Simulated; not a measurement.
# V2Yb2As4, PBE +U: a self-consistent calculation at fixed positions

Program: an electronic-structure code (development build), plane waves with its own PAW datasets. The cell is a known structure type with other elements put in, at an estimated volume. It was generated, and needn't be a real material.

## Input

Lengths are in Å, energies in eV and positions fractional. Keys for the starting density, mixing and convergence are left out.

```yaml
crystal:
  lattice:
    - [3.80241983, 0.0, 0.0]
    - [0.0, 3.80241983, 0.0]
    - [0.0, 0.0, 9.64262906]
  atoms:
    - { symbol: V, position: [0.75, 0.25, 0.5] }
    - { symbol: V, position: [0.25, 0.75, 0.5] }
    - { symbol: Yb, position: [0.25, 0.25, 0.23624] }
    - { symbol: Yb, position: [0.75, 0.75, 0.76376] }
    - { symbol: As, position: [0.75, 0.25, 0.0] }
    - { symbol: As, position: [0.25, 0.75, 0.0] }
    - { symbol: As, position: [0.75, 0.75, 0.33484] }
    - { symbol: As, position: [0.25, 0.25, 0.66516] }
kpoints:
  mp_grid: { grid: [5, 5, 2], shift: [0.0, 0.0, 0.0] }
magnetization:
  spin_polarized: true
scf:
  occupations: { method: fermi_dirac }
hamiltonian:
  pseudopotentials: { kind: paw }
  xc: pbe
  hubbard:
    projectors: all-electron-ortho-atomic
    sites: [{ species: Yb, l: f, u_eff: 7.06 }]
basis:
  ecutwfc: 420
```

## Result

- Free energy: -52843.3354 eV per cell, -6605.4169 eV per atom (its zero depends on the PAW datasets)
- Energy extrapolated to zero smearing: -52843.2500 eV per cell
- Valence electrons: 134
- k-points at the start of the run: 12
- Spin: collinear, with every site's spin moment under 0.01 μB

Electrons near each atom are the smooth valence density's integral over a sphere (radii in Å: V 1.40, Yb 1.40, As 1.40). The spheres may overlap, only waves up to 11 Å⁻¹ are summed, and the values aren't ionic charges.

| Atom | Electrons |
|---|---|
| V 1 | 12.54 |
| V 2 | 12.54 |
| Yb 3 | 22.33 |
| Yb 4 | 22.33 |
| As 5 | 14.12 |
| As 6 | 14.12 |
| As 7 | 14.54 |
| As 8 | 14.54 |

Long-wave Fourier components of the smooth valence density, as its integral over the cell times exp(-iG·r), in electrons:

| h k l | d, Å | Re | Im |
|---|---|---|---|
| 0 0 1 | 9.643 | -6.69 | 0.00 |
| 0 0 2 | 4.821 | -5.61 | 0.00 |
| 0 1 1 | 3.537 | -16.8 | 0.00 |
| 0 1 -1 | 3.537 | 16.8 | 0.00 |
| 1 0 1 | 3.537 | -16.8 | 0.00 |
| 1 0 -1 | 3.537 | 16.8 | 0.00 |
| 0 0 3 | 3.214 | 15.4 | 0.00 |
| 0 1 2 | 2.986 | -23.2 | 0.00 |
| 0 1 -2 | 2.986 | 23.2 | 0.00 |
| 1 0 2 | 2.986 | -23.2 | 0.00 |
| 1 0 -2 | 2.986 | 23.2 | 0.00 |
| 1 1 0 | 2.689 | -15.6 | 0.00 |
| 1 -1 0 | 2.689 | 15.6 | 0.00 |
| 1 1 1 | 2.590 | 9.98 | 0.00 |

This state isn't known to be the ground state.
